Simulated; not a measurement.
# NbO3K, a composed functional: a self-consistent calculation at fixed positions

Program: an electronic-structure code (development build), plane waves with its own PAW datasets. The cell matches entry 1531431 of the Crystallography Open Database, at 1.039 times its volume per atom.

## Input

Lengths are in Å, energies in eV and positions fractional. Keys for the starting density, mixing and convergence are left out.

```yaml
crystal:
  lattice:
    - [4.04677664, 0.0, 0.0]
    - [0.0, 4.04677664, 0.0]
    - [0.0, 0.0, 4.11462801]
  atoms:
    - { symbol: Nb, position: [0.5, 0.5, 0.5] }
    - { symbol: O, position: [0.5, 0.5, 0.044] }
    - { symbol: K, position: [0.0, 0.0, 0.018] }
    - { symbol: O, position: [0.5, 0.0, 0.54] }
    - { symbol: O, position: [0.0, 0.5, 0.54] }
kpoints:
  mp_grid: { grid: [5, 5, 5], shift: [0.5, 0.5, 0.5] }
magnetization:
  spin_polarized: false
scf:
  occupations: { method: fermi_dirac }
  lower_state_search: "off"
hamiltonian:
  pseudopotentials: { kind: paw }
  xc: { exchange: { pbe: 0.38, slater: 0.62 }, correlation: vwn5 }
basis:
  ecutwfc: 420
```

## Result

- Free energy: -7716.3638 eV per cell, -1543.2728 eV per atom (its zero depends on the PAW datasets)
- Energy extrapolated to zero smearing: -7716.3638 eV per cell
- Valence electrons: 40
- k-points at the start of the run: 18
- Spin: not polarised

Electrons near each atom are the smooth valence density's integral over a sphere (radii in Å: Nb 1.40, O 0.95, K 1.40). The spheres may overlap, only waves up to 11 Å⁻¹ are summed, and the values aren't ionic charges.

| Atom | Electrons |
|---|---|
| Nb 1 | 11.81 |
| O 2 | 5.72 |
| K 3 | 7.90 |
| O 4 | 5.71 |
| O 5 | 5.71 |

Long-wave Fourier components of the smooth valence density, as its integral over the cell times exp(-iG·r), in electrons:

| h k l | d, Å | Re | Im |
|---|---|---|---|
| 0 0 1 | 4.115 | -7.41 | 0.43 |
| 0 1 0 | 4.047 | -7.40 | 0.00 |
| 1 0 0 | 4.047 | -7.40 | 0.00 |
| 0 1 1 | 2.885 | 6.93 | 0.70 |
| 0 1 -1 | 2.885 | 6.93 | -0.70 |
| 1 0 1 | 2.885 | 6.93 | 0.70 |
| 1 0 -1 | 2.885 | 6.93 | -0.70 |
| 1 1 0 | 2.861 | 6.70 | 0.00 |
| 1 -1 0 | 2.861 | 6.70 | 0.00 |
| 1 1 1 | 2.349 | 9.58 | -3.30 |
| 1 1 -1 | 2.349 | 9.58 | 3.30 |
| 1 -1 1 | 2.349 | 9.58 | -3.30 |
| 1 -1 -1 | 2.349 | 9.58 | 3.30 |
| 0 0 2 | 2.057 | 15.1 | -5.43 |

This state isn't known to be the ground state.
